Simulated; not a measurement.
# O8Pt2Nb2, PBE: a self-consistent calculation at fixed positions

Program: an electronic-structure code (development build), plane waves with its own PAW datasets. The cell is a known structure type with other elements put in, at an estimated volume. It was generated, and needn't be a real material.

## Input

Lengths are in Å, energies in eV and positions fractional. Keys for the starting density, mixing and convergence are left out.

```yaml
crystal:
  lattice:
    - [3.182747, 0.0, 3.6143]
    - [3.34079, -5.196098, 0.0]
    - [3.498833, 0.0, -3.6143]
  atoms:
    - { symbol: O, position: [0.286, 0.9164, 0.9486] }
    - { symbol: O, position: [0.7976, 0.9164, 0.635] }
    - { symbol: O, position: [0.714, 0.0836, 0.0514] }
    - { symbol: O, position: [0.2024, 0.0836, 0.365] }
    - { symbol: Pt, position: [0.6212, 0.7576, 0.3712] }
    - { symbol: Pt, position: [0.3788, 0.2424, 0.6288] }
    - { symbol: Nb, position: [0.1445, 0.711, 0.8945], spin: 1.0 }
    - { symbol: Nb, position: [0.8555, 0.289, 0.1055], spin: 1.0 }
    - { symbol: O, position: [0.5738, 0.4362, 0.277] }
    - { symbol: O, position: [0.99, 0.4362, 0.7868] }
    - { symbol: O, position: [0.4262, 0.5638, 0.723] }
    - { symbol: O, position: [0.01, 0.5638, 0.2132] }
kpoints:
  mp_grid: { grid: [4, 4, 4], shift: [0.0, 0.5, 0.0] }
magnetization:
  spin_polarized: true
scf:
  occupations: { method: cold, width: 0.0119 }
hamiltonian:
  pseudopotentials: { kind: paw }
  xc: pbe
basis:
  ecutwfc: 420
```

## Result

- Free energy: -38681.3988 eV per cell, -3223.4499 eV per atom (its zero depends on the PAW datasets)
- Energy extrapolated to zero smearing: -38681.3988 eV per cell
- Valence electrons: 110
- k-points at the start of the run: 32 (the crystal's symmetry wasn't imposed)
- Spin: collinear
- Total spin moment of the cell: about 0.0 μB

Electrons near each atom are the smooth valence density's integral over a sphere (radii in Å: O 0.95, Pt 1.40, Nb 1.40). The spheres may overlap, only waves up to 11 Å⁻¹ are summed, and the values aren't ionic charges. The spin moments are the program's own, from other spheres that don't overlap.

| Atom | Electrons | Spin moment, μB |
|---|---|---|
| O 1 | 5.85 | 0.01 |
| O 2 | 5.85 | 0.01 |
| O 3 | 5.85 | -0.01 |
| O 4 | 5.85 | -0.01 |
| Pt 5 | 16.72 | 1.28 |
| Pt 6 | 16.72 | -1.28 |
| Nb 7 | 13.52 | 0.01 |
| Nb 8 | 13.52 | -0.01 |
| O 9 | 5.82 | 0.02 |
| O 10 | 5.82 | 0.02 |
| O 11 | 5.82 | -0.02 |
| O 12 | 5.82 | -0.02 |

Long-wave Fourier components of the smooth valence density, as its integral over the cell times exp(-iG·r), in electrons:

| h k l | d, Å | Re | Im |
|---|---|---|---|
| 0 1 0 | 5.196 | -4.65 | 0.00 |
| 0 0 1 | 4.516 | -0.99 | 0.00 |
| 0 1 1 | 4.516 | 0.99 | 0.00 |
| 1 1 0 | 4.358 | -6.87 | 0.00 |
| 1 0 0 | 4.358 | -6.87 | 0.00 |
| 1 1 -1 | 2.967 | 35.1 | 0.00 |
| 1 -1 -1 | 2.967 | -35.1 | 0.00 |
| 0 1 -1 | 2.850 | -3.89 | 0.00 |
| 0 2 1 | 2.850 | 3.89 | 0.00 |
| 1 2 0 | 2.809 | -0.35 | 0.00 |
| 1 -1 0 | 2.809 | -0.35 | 0.00 |
| 1 0 1 | 2.808 | 31.8 | 0.00 |
| 1 2 1 | 2.808 | -31.8 | 0.00 |
| 0 2 0 | 2.598 | -9.45 | 0.00 |

This state isn't known to be the ground state.
